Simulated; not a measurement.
# LaCo2AlC, revPBE with spin-orbit coupling: a self-consistent calculation at fixed positions

Program: an electronic-structure code (development build), plane waves with its own PAW datasets. The cell is a crystal's, with a point defect. It was generated, and needn't be a real material.

## Input

Lengths are in Å, energies in eV and positions fractional. Keys for the starting density, mixing and convergence are left out.

```yaml
crystal:
  lattice:
    - [-2.09078, 3.174265, 4.805512]
    - [4.281536, 0.029741, 0.026004]
    - [2.134255, 3.018806, -4.680915]
  atoms:
    - { symbol: La, position: [0.204569, 0.733611, 0.773206] }
    - { symbol: Co, position: [0.339036, 0.007234, 0.298624], spin: 3, spin_axis: [0.35781, 0.5061, -0.78475] }
    - { symbol: Co, position: [0.73217, 0.056796, 0.720273], spin: 3, spin_axis: [0.35781, 0.5061, -0.78475] }
    - { symbol: Al, position: [0.487878, 0.495312, 0.510173] }
    - { symbol: C, position: [0.994703, 0.979584, 0.018073] }
kpoints:
  mp_grid: { grid: [4, 5, 4], shift: [0.0, 0.5, 0.0] }
magnetization:
  noncollinear: true
  spin_orbit: true
scf:
  occupations: { method: cold, width: 0.0679 }
hamiltonian:
  pseudopotentials: { kind: paw_fr }
  xc: revpbe
basis:
  ecutwfc: 420
```

## Result

- Free energy: -17311.0469 eV per cell, -3462.2094 eV per atom (its zero depends on the PAW datasets)
- Energy extrapolated to zero smearing: -17311.0460 eV per cell
- Valence electrons: 52
- k-points at the start of the run: 80
- Spin: spinor wavefunctions, with every site's spin moment under 0.01 μB

Electrons near each atom are the smooth valence density's integral over a sphere (radii in Å: La 1.40, Co 1.39, Al 1.40, C 1.06). The spheres may overlap, only waves up to 11 Å⁻¹ are summed, and the values aren't ionic charges.

| Atom | Electrons |
|---|---|
| La 1 | 8.08 |
| Co 2 | 16.74 |
| Co 3 | 16.96 |
| Al 4 | 2.11 |
| C 5 | 3.60 |

Long-wave Fourier components of the smooth valence density, as its integral over the cell times exp(-iG·r), in electrons:

| h k l | d, Å | Re | Im |
|---|---|---|---|
| 1 0 0 | 5.283 | -6.09 | -4.92 |
| 0 0 1 | 5.096 | -4.68 | 7.33 |
| 1 0 -1 | 4.753 | 27.9 | -6.94 |
| 0 1 0 | 3.921 | 28.5 | 0.42 |
| 1 -1 -1 | 3.887 | 27.3 | 6.27 |
| 0 1 1 | 3.543 | -3.91 | 0.86 |
| 1 -1 0 | 3.499 | -14.4 | -0.84 |
| 1 0 1 | 3.095 | -13.3 | 6.45 |
| 1 1 0 | 2.886 | 2.05 | 3.47 |
| 2 0 -1 | 2.867 | -10.0 | 6.69 |
| 2 -1 -1 | 2.835 | -7.69 | 4.63 |
| 0 1 -1 | 2.800 | -3.62 | 2.61 |
| 1 -1 -2 | 2.798 | 5.54 | 1.83 |
| 1 0 -2 | 2.776 | -4.06 | 3.64 |

This state isn't known to be the ground state.
